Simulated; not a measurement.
# NiAl, a composed functional: a self-consistent calculation at fixed positions

Program: an electronic-structure code (development build), plane waves with its own PAW datasets. The cell is a known structure type with other elements put in, at an estimated volume. It was generated, and needn't be a real material.

## Input

Lengths are in Å, energies in eV and positions fractional. Keys for the starting density, mixing and convergence are left out.

```yaml
crystal:
  lattice:
    - [2.911116, 0.0, 0.0]
    - [0.0, 2.911116, 0.0]
    - [0.0, 0.0, 2.911116]
  atoms:
    - { symbol: Ni, position: [0.5, 0.5, 0.5] }
    - { symbol: Al, position: [0.0, 0.0, 0.0] }
kpoints:
  mp_grid: { grid: [4, 4, 4], shift: [0, 0, 0] }
magnetization:
  spin_polarized: false
scf:
  occupations: { method: fermi_dirac }
hamiltonian:
  pseudopotentials: { kind: paw }
  xc:
    exchange: pbe
    correlation: pbe
    exx: [{ coeff: 0.246, omega: 1.193 }, { coeff: 0.053 }]
basis:
  ecutwfc: 420
```

## Result

The hybrid ran on the mesh above. Its free energy and density were then corrected to a 6×6×6 mesh, by adding the change that a PBE run showed between the two meshes.

- Free energy: -6377.1286 eV per cell, -3188.5643 eV per atom (its zero depends on the PAW datasets)
- Valence electrons: 21
- k-points at the start of the run: 10
- Spin: not polarised

Electrons near each atom are the smooth valence density's integral over a sphere (radii in Å: Ni 1.38, Al 1.40). The spheres may overlap, only waves up to 11 Å⁻¹ are summed, and the values aren't ionic charges.

| Atom | Electrons |
|---|---|
| Ni 1 | 17.84 |
| Al 2 | 2.39 |

Long-wave Fourier components of the smooth valence density, as its integral over the cell times exp(-iG·r), in electrons:

| h k l | d, Å | Re | Im |
|---|---|---|---|
| 0 0 1 | 2.911 | -13.0 | 0.00 |
| 0 1 0 | 2.911 | -13.0 | 0.00 |
| 1 0 0 | 2.911 | -13.0 | 0.00 |
| 0 1 1 | 2.058 | 10.6 | 0.00 |
| 0 1 -1 | 2.058 | 10.6 | 0.00 |
| 1 0 1 | 2.058 | 10.6 | 0.00 |
| 1 0 -1 | 2.058 | 10.6 | 0.00 |
| 1 1 0 | 2.058 | 10.6 | 0.00 |
| 1 -1 0 | 2.058 | 10.6 | 0.00 |
| 1 1 1 | 1.681 | -9.09 | 0.00 |
| 1 1 -1 | 1.681 | -9.09 | 0.00 |
| 1 -1 1 | 1.681 | -9.09 | 0.00 |
| 1 -1 -1 | 1.681 | -9.09 | 0.00 |
| 0 0 2 | 1.456 | 7.46 | 0.00 |

This state isn't known to be the ground state.
